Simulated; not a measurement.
# Al2W2O8H, a composed functional: a self-consistent calculation at fixed positions

Program: an electronic-structure code (development build), plane waves with its own PAW datasets. The cell is a crystal's, with a point defect. It was generated, and needn't be a real material.

## Input

Lengths are in Å, energies in eV and positions fractional. Keys for the starting density, mixing and convergence are left out.

```yaml
crystal:
  lattice:
    - [4.502111, 2.821039, 0.00031]
    - [4.526333, -2.859544, -0.01367]
    - [0.187322, -0.011889, -4.522232]
  atoms:
    - { symbol: Al, position: [0.253503, 0.25354, 0.511578] }
    - { symbol: Al, position: [0.754682, 0.742046, 0.509155] }
    - { symbol: W, position: [0.776356, 0.22274, 0.981069] }
    - { symbol: W, position: [0.241223, 0.749077, 0.995659] }
    - { symbol: O, position: [0.407644, 0.902927, 0.715982] }
    - { symbol: O, position: [0.086377, 0.606251, 0.266247] }
    - { symbol: O, position: [0.596598, 0.077316, 0.302109] }
    - { symbol: O, position: [0.895207, 0.400657, 0.708753] }
    - { symbol: O, position: [0.108904, 0.118184, 0.207433] }
    - { symbol: O, position: [0.900566, 0.870907, 0.788615] }
    - { symbol: O, position: [0.402468, 0.378539, 0.802056] }
    - { symbol: O, position: [0.567936, 0.622751, 0.198024] }
    - { symbol: H, position: [0.768394, 0.719619, 0.971338] }
kpoints:
  mp_grid: { grid: [4, 4, 4], shift: [0.5, 0.5, 0.0] }
magnetization:
  spin_polarized: false
scf:
  occupations: { method: fermi_dirac }
  lower_state_search: "off"
hamiltonian:
  pseudopotentials: { kind: paw }
  xc: { exchange: { pbe: 0.45, rpbe: 0.55 }, correlation: pbe }
total_charge: -2
basis:
  ecutwfc: 420
```

## Result

- Free energy: -26400.9333 eV per cell, -2030.8410 eV per atom (its zero depends on the PAW datasets)
- Energy extrapolated to zero smearing: -26400.8626 eV per cell
- Valence electrons: 85
- k-points at the start of the run: 32
- Spin: not polarised

Electrons near each atom are the smooth valence density's integral over a sphere (radii in Å: Al 1.40, W 1.40, O 0.95, H 0.66). The spheres may overlap, only waves up to 11 Å⁻¹ are summed, and the values aren't ionic charges.

| Atom | Electrons |
|---|---|
| Al 1 | 3.93 |
| Al 2 | 4.27 |
| W 3 | 13.91 |
| W 4 | 14.41 |
| O 5 | 5.98 |
| O 6 | 6.01 |
| O 7 | 5.92 |
| O 8 | 6.04 |
| O 9 | 5.92 |
| O 10 | 6.02 |
| O 11 | 5.95 |
| O 12 | 5.92 |
| H 13 | 0.60 |

Long-wave Fourier components of the smooth valence density, as its integral over the cell times exp(-iG·r), in electrons:

| h k l | d, Å | Re | Im |
|---|---|---|---|
| 0 1 0 | 4.825 | 2.17 | 1.96 |
| 1 0 0 | 4.789 | 1.56 | 0.16 |
| 0 0 1 | 4.522 | 19.7 | 1.78 |
| 1 1 0 | 4.510 | 13.5 | 0.56 |
| 0 1 1 | 3.345 | 1.24 | 1.03 |
| 1 0 1 | 3.319 | -0.14 | -0.56 |
| 1 1 1 | 3.264 | 18.8 | 1.58 |
| 1 0 -1 | 3.258 | 3.95 | -0.89 |
| 0 1 -1 | 3.256 | -1.26 | 1.61 |
| 1 1 -1 | 3.127 | 18.9 | -0.18 |
| 1 -1 0 | 2.840 | -12.5 | 1.96 |
| 1 2 0 | 2.667 | -1.81 | -0.27 |
| 2 1 0 | 2.648 | 0.56 | -0.03 |
| 0 2 0 | 2.412 | -5.44 | -1.74 |

This state isn't known to be the ground state.
